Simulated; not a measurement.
# MnRu, revPBE: a self-consistent calculation at fixed positions

Program: an electronic-structure code (development build), plane waves with its own PAW datasets. The cell is a known structure type with other elements put in, then strained and with its atoms displaced. It was generated, and needn't be a real material.

## Input

Lengths are in Å, energies in eV and positions fractional. Keys for the starting density, mixing and convergence are left out.

```yaml
crystal:
  lattice:
    - [2.922471, 0.06387, -0.024291]
    - [0.06387, 2.937495, -0.082007]
    - [-0.024291, -0.082007, 2.923443]
  atoms:
    - { symbol: Mn, position: [0.475775, 0.480027, 0.485867], spin: 2.29, spin_axis: [1.0, 0.0, 0.0] }
    - { symbol: Ru, position: [0.997022, 0.022698, 0.976279], spin: 4.36, spin_axis: [-0.5, 0.86602, 0.0] }
kpoints:
  mp_grid: { grid: [6, 6, 6], shift: [0.5, 0.5, 0.5] }
magnetization:
  noncollinear: true
  spin_orbit: false
scf:
  occupations: { method: fermi_dirac }
hamiltonian:
  pseudopotentials: { kind: paw }
  xc: revpbe
basis:
  ecutwfc: 420
```

## Result

- Free energy: -9785.7453 eV per cell, -4892.8727 eV per atom (its zero depends on the PAW datasets)
- Energy extrapolated to zero smearing: -9785.7148 eV per cell
- Valence electrons: 31
- k-points at the start of the run: 108
- Spin: spinor wavefunctions
- Total spin moment of the cell: about (2.9, 0.6, 0.0) μB

Electrons near each atom are the smooth valence density's integral over a sphere (radii in Å: Mn 1.40, Ru 1.40). The spheres may overlap, only waves up to 11 Å⁻¹ are summed, and the values aren't ionic charges. The spin moments are the program's own, under a smooth weight round each atom that overlaps its neighbours', so an atom can show some of a neighbour's spin and they needn't add up to the total.

| Atom | Electrons | Spin moment (x, y, z), μB |
|---|---|---|
| Mn 1 | 15.04 | 2.62, 0.56, 0.00 |
| Ru 2 | 15.50 | 0.16, 0.03, 0.00 |

Long-wave Fourier components of the smooth valence density, as its integral over the cell times exp(-iG·r), in electrons:

| h k l | d, Å | Re | Im |
|---|---|---|---|
| 0 1 0 | 2.932 | -0.81 | -2.65 |
| 1 0 0 | 2.920 | -0.69 | -1.38 |
| 0 0 1 | 2.920 | -0.87 | 0.49 |
| 0 1 -1 | 2.129 | 14.0 | -1.53 |
| 1 1 0 | 2.115 | 13.8 | 1.39 |
| 1 0 -1 | 2.080 | 13.8 | -0.30 |
| 1 0 1 | 2.050 | 13.3 | 2.82 |
| 1 -1 0 | 2.026 | 13.3 | 1.14 |
| 0 1 1 | 2.014 | 13.1 | 1.63 |
| 1 1 -1 | 1.756 | -2.00 | -2.42 |
| 1 -1 1 | 1.687 | -2.15 | 0.55 |
| 1 1 1 | 1.673 | -1.61 | -2.06 |
| 1 -1 -1 | 1.643 | -2.02 | 0.42 |
| 0 2 0 | 1.466 | 7.62 | 0.43 |

This state isn't known to be the ground state.
